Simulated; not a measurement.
# SmO6Ba2Re, PBE: a self-consistent calculation at fixed positions

Program: an electronic-structure code (development build), plane waves with its own PAW datasets. The cell is strained, with displaced atoms. It was generated, and needn't be a real material.

## Input

Lengths are in Å, energies in eV and positions fractional. Keys for the starting density, mixing and convergence are left out.

```yaml
crystal:
  lattice:
    - [0.006927, 4.080857, 4.225368]
    - [4.213154, -0.066151, 4.298446]
    - [4.250309, 4.191091, -0.103307]
  atoms:
    - { symbol: Sm, position: [0.492826, 0.536957, 0.48987] }
    - { symbol: O, position: [0.7352, 0.251644, 0.30987] }
    - { symbol: O, position: [0.157635, 0.757945, 0.267372] }
    - { symbol: O, position: [0.253047, 0.797858, 0.759344] }
    - { symbol: O, position: [0.747783, 0.303292, 0.757951] }
    - { symbol: O, position: [0.28745, 0.236766, 0.742442] }
    - { symbol: O, position: [0.743968, 0.76826, 0.234044] }
    - { symbol: Ba, position: [0.237305, 0.250191, 0.305776] }
    - { symbol: Ba, position: [0.74044, 0.768373, 0.759091] }
    - { symbol: Re, position: [0.974081, 0.027592, 0.006896] }
kpoints:
  mp_grid: { grid: [4, 4, 4], shift: [0.5, 0.0, 0.0] }
magnetization:
  spin_polarized: false
scf:
  occupations: { method: methfessel_paxton, width: 0.0415 }
  lower_state_search: "off"
hamiltonian:
  pseudopotentials: { kind: paw }
  xc: pbe
total_charge: 1
basis:
  ecutwfc: 420
```

## Result

- Free energy: -34432.1024 eV per cell, -3443.2102 eV per atom (its zero depends on the PAW datasets)
- Energy extrapolated to zero smearing: -34432.1018 eV per cell
- Valence electrons: 86
- k-points at the start of the run: 32
- Spin: not polarised

Electrons near each atom are the smooth valence density's integral over a sphere (radii in Å: Sm 1.40, O 0.95, Ba 1.40, Re 1.40). The spheres may overlap, only waves up to 11 Å⁻¹ are summed, and the values aren't ionic charges.

| Atom | Electrons |
|---|---|
| Sm 1 | 14.20 |
| O 2 | 5.65 |
| O 3 | 5.68 |
| O 4 | 5.63 |
| O 5 | 5.64 |
| O 6 | 5.57 |
| O 7 | 5.64 |
| Ba 8 | 7.34 |
| Ba 9 | 7.34 |
| Re 10 | 13.63 |

Long-wave Fourier components of the smooth valence density, as its integral over the cell times exp(-iG·r), in electrons:

| h k l | d, Å | Re | Im |
|---|---|---|---|
| 0 0 1 | 4.987 | -4.35 | -0.42 |
| 0 1 0 | 4.929 | 1.25 | 0.78 |
| 1 1 1 | 4.829 | 4.22 | 0.64 |
| 1 0 0 | 4.816 | 0.03 | 2.29 |
| 1 1 0 | 4.311 | 19.8 | -1.37 |
| 0 1 1 | 4.228 | 21.4 | 0.38 |
| 1 0 1 | 4.166 | 21.5 | -0.43 |
| 0 1 -1 | 3.060 | 14.2 | -0.27 |
| 1 0 -1 | 3.029 | 13.8 | 5.84 |
| 1 2 1 | 3.008 | 13.4 | -3.11 |
| 1 1 2 | 2.983 | 15.6 | 1.62 |
| 1 -1 0 | 2.952 | 14.4 | -0.78 |
| 2 1 1 | 2.935 | 16.0 | -4.23 |
| 1 1 -1 | 2.625 | -5.55 | 1.40 |

This state isn't known to be the ground state.
